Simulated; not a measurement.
# Lu2Cl2O2, a composed functional: a self-consistent calculation at fixed positions

Program: an electronic-structure code (development build), plane waves with its own PAW datasets. The cell is a known structure type with other elements put in, at an estimated volume. It was generated, and needn't be a real material.

## Input

Lengths are in Å, energies in eV and positions fractional. Keys for the starting density, mixing and convergence are left out.

```yaml
crystal:
  lattice:
    - [3.621304, 0.0, 0.0]
    - [0.0, 3.621304, 0.0]
    - [0.0, 0.0, 8.036012]
  atoms:
    - { symbol: Lu, position: [0.75, 0.75, 0.36724] }
    - { symbol: Lu, position: [0.25, 0.25, 0.63276] }
    - { symbol: Cl, position: [0.25, 0.25, 0.1718] }
    - { symbol: Cl, position: [0.75, 0.75, 0.8282] }
    - { symbol: O, position: [0.75, 0.25, 0.5] }
    - { symbol: O, position: [0.25, 0.75, 0.5] }
kpoints:
  mp_grid: { grid: [3, 3, 1], shift: [0, 0, 0] }
magnetization:
  spin_polarized: false
scf:
  occupations: { method: methfessel_paxton, width: 0.169 }
hamiltonian:
  pseudopotentials: { kind: paw }
  xc: { preset: r2scan0, exx: 0.302 }
basis:
  ecutwfc: 500
```

## Result

The hybrid ran on the mesh above. Its free energy and density were then corrected to a 5×5×3 mesh, by adding the change that an r2SCAN run showed between the two meshes.

- Free energy: -32793.8294 eV per cell, -5465.6382 eV per atom (its zero depends on the PAW datasets)
- Valence electrons: 76
- k-points at the start of the run: 3
- Spin: not polarised

Electrons near each atom are the smooth valence density's integral over a sphere (radii in Å: Lu 1.40, Cl 1.28, O 0.95). The spheres may overlap, only waves up to 11 Å⁻¹ are summed, and the values aren't ionic charges.

| Atom | Electrons |
|---|---|
| Lu 1 | 23.24 |
| Lu 2 | 23.24 |
| Cl 3 | 6.26 |
| Cl 4 | 6.26 |
| O 5 | 5.98 |
| O 6 | 5.98 |

Long-wave Fourier components of the smooth valence density, as the integral over the cell of the density times exp(-iG·r), in electrons:

| h k l | d, Å | Re | Im |
|---|---|---|---|
| 0 0 1 | 8.036 | -36.9 | 0.00 |
| 0 0 2 | 4.018 | 1.51 | 0.00 |
| 0 1 1 | 3.302 | 19.6 | 0.00 |
| 0 1 -1 | 3.302 | -19.6 | 0.00 |
| 1 0 1 | 3.302 | 19.6 | 0.00 |
| 1 0 -1 | 3.302 | -19.6 | 0.00 |
| 0 1 2 | 2.690 | -37.0 | 0.00 |
| 0 1 -2 | 2.690 | 37.0 | 0.00 |
| 1 0 2 | 2.690 | -37.0 | 0.00 |
| 1 0 -2 | 2.690 | 37.0 | 0.00 |
| 0 0 3 | 2.679 | 11.6 | 0.00 |
| 1 1 0 | 2.561 | -28.2 | 0.00 |
| 1 -1 0 | 2.561 | 28.2 | 0.00 |
| 1 1 1 | 2.440 | 10.1 | 0.00 |

This state isn't known to be the ground state.
